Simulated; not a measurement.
# LaS2Rb, PBEsol: a self-consistent calculation at fixed positions

Program: an electronic-structure code (development build), plane waves with its own PAW datasets. The cell is a slab in vacuum. It was generated, and needn't be a real material.

## Input

Lengths are in Å, energies in eV and positions fractional. Keys for the starting density, mixing and convergence are left out.

```yaml
crystal:
  lattice:
    - [4.293577, 0.0, 0.0]
    - [-2.146642, -7.738788, 0.0]
    - [0.0, 0.0, 19.6619055]
  atoms:
    - { symbol: La, position: [0.433201, 0.54075, 0.43230805] }
    - { symbol: S, position: [0.032936, 0.711006, 0.49152962] }
    - { symbol: S, position: [0.388914, 0.353817, 0.56769195] }
    - { symbol: Rb, position: [0.737159, 0.055944, 0.5271508] }
kpoints:
  mp_grid: { grid: [4, 3, 1], shift: [0.0, 0.5, 0.0] }
magnetization:
  spin_polarized: false
scf:
  occupations: { method: fermi_dirac }
  lower_state_search: "off"
hamiltonian:
  pseudopotentials: { kind: paw }
  xc: pbesol
efield:
  axis: 3
  dipole_correction: true
basis:
  ecutwfc: 420
```

## Result

- Free energy: -11150.4242 eV per cell, -2787.6061 eV per atom (its zero depends on the PAW datasets)
- Energy extrapolated to zero smearing: -11150.3739 eV per cell
- Valence electrons: 32
- k-points at the start of the run: 7
- Spin: not polarised

Electrons near each atom are the smooth valence density's integral over a sphere (radii in Å: La 1.40, S 1.32, Rb 1.40). The spheres may overlap, only waves up to 11 Å⁻¹ are summed, and the values aren't ionic charges.

| Atom | Electrons |
|---|---|
| La 1 | 8.17 |
| S 2 | 5.22 |
| S 3 | 5.02 |
| Rb 4 | 7.45 |

Long-wave Fourier components of the smooth valence density, as the integral over the cell of the density times exp(-iG·r), in electrons:

| h k l | d, Å | Re | Im |
|---|---|---|---|
| 0 0 1 | 19.662 | -29.7 | -0.63 |
| 0 0 2 | 9.831 | 23.6 | 0.75 |
| 0 1 0 | 7.739 | -6.24 | 0.57 |
| 0 1 1 | 7.201 | 8.58 | 2.50 |
| 0 1 -1 | 7.201 | 1.65 | -4.04 |
| 0 0 3 | 6.554 | -15.7 | -0.30 |
| 0 1 2 | 6.081 | -8.28 | -4.48 |
| 0 1 -2 | 6.081 | 3.84 | 7.02 |
| 0 1 3 | 5.001 | 5.94 | 5.17 |
| 0 1 -3 | 5.001 | -8.53 | -8.86 |
| 0 0 4 | 4.915 | 8.25 | -0.47 |
| 0 1 4 | 4.149 | -2.72 | -4.81 |
| 0 1 -4 | 4.149 | 11.2 | 9.38 |
| 1 0 0 | 4.137 | -5.05 | -0.24 |

This state isn't known to be the ground state.
